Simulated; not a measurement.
# ZrSe, PBEsol: a self-consistent calculation at fixed positions

Program: an electronic-structure code (development build), plane waves with its own PAW datasets. The cell is a known structure type with other elements put in, then strained and with its atoms displaced. It was generated, and needn't be a real material.

## Input

Lengths are in Å, energies in eV and positions fractional. Keys for the starting density, mixing and convergence are left out.

```yaml
crystal:
  lattice:
    - [-0.021907, 2.671793, 2.597562]
    - [2.765734, -0.087249, 2.662904]
    - [2.76908, 2.740481, -0.090594]
  atoms:
    - { symbol: Zr, position: [0.530503, 0.507458, 0.514608] }
    - { symbol: Se, position: [0.993679, 0.067047, 0.971733] }
kpoints:
  mp_grid: { grid: [6, 6, 6], shift: [0.5, 0.5, 0.0] }
magnetization:
  spin_polarized: false
scf:
  occupations: { method: fermi_dirac, width: 0.027 }
  lower_state_search: "off"
hamiltonian:
  pseudopotentials: { kind: paw }
  xc: pbesol
basis:
  ecutwfc: 420
```

## Result

- Free energy: -9554.8998 eV per cell, -4777.4499 eV per atom (its zero depends on the PAW datasets)
- Energy extrapolated to zero smearing: -9554.8980 eV per cell
- Valence electrons: 28
- k-points at the start of the run: 108
- Spin: not polarised

Electrons near each atom are the smooth valence density's integral over a sphere (radii in Å: Zr 1.40, Se 1.40). The spheres may overlap, only waves up to 11 Å⁻¹ are summed, and the values aren't ionic charges.

| Atom | Electrons |
|---|---|
| Zr 1 | 10.13 |
| Se 2 | 15.37 |

Long-wave Fourier components of the smooth valence density, as its integral over the cell times exp(-iG·r), in electrons:

| h k l | d, Å | Re | Im |
|---|---|---|---|
| 0 0 1 | 3.220 | 4.82 | 2.64 |
| 0 1 0 | 3.214 | 3.98 | -4.40 |
| 1 0 0 | 3.111 | 5.10 | 1.65 |
| 1 1 1 | 3.078 | 5.10 | -0.26 |
| 0 1 1 | 2.778 | 15.3 | -3.23 |
| 1 0 1 | 2.746 | 15.0 | 0.70 |
| 1 1 0 | 2.672 | 14.2 | -4.92 |
| 0 1 -1 | 1.973 | 9.39 | -4.21 |
| 1 -1 0 | 1.960 | 9.84 | 2.97 |
| 1 1 2 | 1.946 | 10.3 | -1.41 |
| 1 0 -1 | 1.935 | 10.4 | -1.33 |
| 1 2 1 | 1.917 | 8.74 | -5.44 |
| 2 1 1 | 1.862 | 9.46 | -2.51 |
| 1 -1 1 | 1.683 | 3.11 | 4.29 |

This state isn't known to be the ground state.
